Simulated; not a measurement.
# CoHfF6, PBE +U with spin-orbit coupling: a self-consistent calculation at fixed positions

Program: an electronic-structure code (development build), plane waves with its own PAW datasets. The cell is a known structure type with other elements put in, at an estimated volume. It was generated, and needn't be a real material.

## Input

Lengths are in Å, energies in eV and positions fractional. Keys for the starting density, mixing and convergence are left out.

```yaml
crystal:
  lattice:
    - [0.0, 4.07600515, 4.07600515]
    - [4.07600515, 0.0, 4.07600515]
    - [4.07600515, 4.07600515, 0.0]
  atoms:
    - { symbol: Co, position: [0.0, 0.0, 0.0], spin: 3, spin_axis: [0.88556, 0.08311, 0.45702] }
    - { symbol: Hf, position: [0.5, 0.5, 0.5] }
    - { symbol: F, position: [0.748, 0.252, 0.252] }
    - { symbol: F, position: [0.252, 0.748, 0.252] }
    - { symbol: F, position: [0.252, 0.748, 0.748] }
    - { symbol: F, position: [0.748, 0.252, 0.748] }
    - { symbol: F, position: [0.252, 0.252, 0.748] }
    - { symbol: F, position: [0.748, 0.748, 0.252] }
kpoints:
  mp_grid: { grid: [4, 4, 4], shift: [0.0, 0.0, 0.0] }
magnetization:
  noncollinear: true
  spin_orbit: true
scf:
  occupations: { method: gaussian, width: 0.1444 }
hamiltonian:
  pseudopotentials: { kind: paw_fr }
  xc: pbe
  hubbard:
    projectors: all-electron-ortho-atomic
    sites: [{ species: Co, l: d, u: 7.26, j: 0.92 }]
basis:
  ecutwfc: 420
```

## Result

- Free energy: -25723.7501 eV per cell, -3215.4688 eV per atom (its zero depends on the PAW datasets)
- Energy extrapolated to zero smearing: -25723.7501 eV per cell
- Valence electrons: 85
- k-points at the start of the run: 36
- Spin: spinor wavefunctions
- Total spin moment of the cell: about (1.7, -1.7, 1.7) μB

Electrons near each atom are the smooth valence density's integral over a sphere (radii in Å: Co 1.39, Hf 1.40, F 0.96). The spheres may overlap, only waves up to 11 Å⁻¹ are summed, and the values aren't ionic charges. The spin moments are the program's own, under a smooth weight round each atom that overlaps its neighbours', so an atom can show some of a neighbour's spin and they needn't add up to the total.

| Atom | Electrons | Spin moment (x, y, z), μB |
|---|---|---|
| Co 1 | 16.21 | 1.51, -1.52, 1.51 |
| Hf 2 | 24.31 | 0.01, -0.01, 0.01 |
| F 3 | 6.75 | 0.05, -0.05, 0.05 |
| F 4 | 6.75 | 0.05, -0.05, 0.05 |
| F 5 | 6.75 | 0.05, -0.05, 0.05 |
| F 6 | 6.75 | 0.05, -0.05, 0.05 |
| F 7 | 6.75 | 0.05, -0.05, 0.05 |
| F 8 | 6.75 | 0.05, -0.05, 0.05 |

Eigenvalues of the Hubbard occupation matrices (spin and orbital together):

- Co 1 3d: 0.02 0.06 0.06 1.00 1.00 1.00 1.00 1.00 1.00 1.00

Long-wave Fourier components of the smooth valence density, as its integral over the cell times exp(-iG·r), in electrons:

| h k l | d, Å | Re | Im |
|---|---|---|---|
| 0 1 0 | 4.707 | -7.23 | 0.00 |
| 1 0 0 | 4.707 | -7.24 | 0.00 |
| 0 0 1 | 4.707 | -7.24 | 0.00 |
| 1 1 1 | 4.707 | -7.24 | 0.00 |
| 0 1 1 | 4.076 | 46.3 | 0.00 |
| 1 0 1 | 4.076 | 46.3 | 0.00 |
| 1 1 0 | 4.076 | 46.3 | 0.00 |
| 0 1 -1 | 2.882 | 18.2 | 0.00 |
| 1 0 -1 | 2.882 | 18.2 | 0.00 |
| 1 2 1 | 2.882 | 18.2 | 0.00 |
| 1 -1 0 | 2.882 | 18.2 | 0.00 |
| 2 1 1 | 2.882 | 18.2 | 0.00 |
| 1 1 2 | 2.882 | 18.2 | 0.00 |
| 0 2 1 | 2.458 | -3.74 | 0.00 |

This state isn't known to be the ground state.
